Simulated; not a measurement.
# Al4Li4O8, a composed functional: a self-consistent calculation at fixed positions

Program: an electronic-structure code (development build), plane waves with its own PAW datasets. The cell matches entry 1008166 of the Crystallography Open Database, at 1.027 times its volume per atom.

## Input

Lengths are in Å, energies in eV and positions fractional. Keys for the starting density, mixing and convergence are left out.

```yaml
crystal:
  lattice:
    - [5.21685615, 0.0, 0.0]
    - [0.0, 5.21685615, 0.0]
    - [0.0, 0.0, 6.35205212]
  atoms:
    - { symbol: Al, position: [0.176, 0.176, 0.0] }
    - { symbol: Al, position: [0.324, 0.676, 0.25] }
    - { symbol: Al, position: [0.824, 0.824, 0.5] }
    - { symbol: Al, position: [0.676, 0.324, 0.75] }
    - { symbol: Li, position: [0.811, 0.811, 0.0] }
    - { symbol: Li, position: [0.689, 0.311, 0.25] }
    - { symbol: Li, position: [0.189, 0.189, 0.5] }
    - { symbol: Li, position: [0.311, 0.689, 0.75] }
    - { symbol: O, position: [0.211, 0.835, 0.022] }
    - { symbol: O, position: [0.665, 0.711, 0.272] }
    - { symbol: O, position: [0.789, 0.165, 0.522] }
    - { symbol: O, position: [0.335, 0.289, 0.772] }
    - { symbol: O, position: [0.711, 0.665, 0.728] }
    - { symbol: O, position: [0.165, 0.789, 0.478] }
    - { symbol: O, position: [0.289, 0.335, 0.228] }
    - { symbol: O, position: [0.835, 0.211, 0.978] }
kpoints:
  mp_grid: { grid: [4, 4, 3], shift: [0.0, 0.0, 0.5] }
magnetization:
  spin_polarized: false
scf:
  occupations: { method: fermi_dirac }
  lower_state_search: "off"
hamiltonian:
  pseudopotentials: { kind: paw }
  xc:
    exchange: { pbe: { weight: 1.0, kappa: 1.048, mu: 0.2672 } }
    correlation: pbe
basis:
  ecutwfc: 420
```

## Result

- Free energy: -7609.4914 eV per cell, -475.5932 eV per atom (its zero depends on the PAW datasets)
- Energy extrapolated to zero smearing: -7609.4914 eV per cell
- Valence electrons: 72
- k-points at the start of the run: 12
- Spin: not polarised

Electrons near each atom are the smooth valence density's integral over a sphere (radii in Å: Al 1.40, Li 1.40, O 0.95). The spheres may overlap, only waves up to 11 Å⁻¹ are summed, and the values aren't ionic charges.

| Atom | Electrons |
|---|---|
| Al 1 | 4.21 |
| Al 2 | 4.21 |
| Al 3 | 4.21 |
| Al 4 | 4.21 |
| Li 5 | 3.40 |
| Li 6 | 3.40 |
| Li 7 | 3.40 |
| Li 8 | 3.40 |
| O 9 | 5.85 |
| O 10 | 5.85 |
| O 11 | 5.85 |
| O 12 | 5.85 |
| O 13 | 5.85 |
| O 14 | 5.85 |
| O 15 | 5.85 |
| O 16 | 5.85 |

Long-wave Fourier components of the smooth valence density, as its integral over the cell times exp(-iG·r), in electrons:

| h k l | d, Å | Re | Im |
|---|---|---|---|
| 0 1 1 | 4.032 | 1.66 | -1.66 |
| 0 1 -1 | 4.032 | -1.66 | -1.66 |
| 1 0 1 | 4.032 | -1.66 | -1.66 |
| 1 0 -1 | 4.032 | 1.66 | -1.66 |
| 1 1 0 | 3.689 | 6.91 | 0.00 |
| 1 -1 0 | 3.689 | 6.91 | 0.00 |
| 1 1 1 | 3.190 | 0.00 | -1.74 |
| 1 1 -1 | 3.190 | 0.00 | -1.74 |
| 1 -1 1 | 3.190 | 1.74 | 0.00 |
| 1 -1 -1 | 3.190 | -1.74 | 0.00 |
| 0 1 2 | 2.713 | 15.7 | 0.00 |
| 0 1 -2 | 2.713 | 15.7 | 0.00 |
| 1 0 2 | 2.713 | 15.7 | 0.00 |
| 1 0 -2 | 2.713 | 15.7 | 0.00 |

This state isn't known to be the ground state.
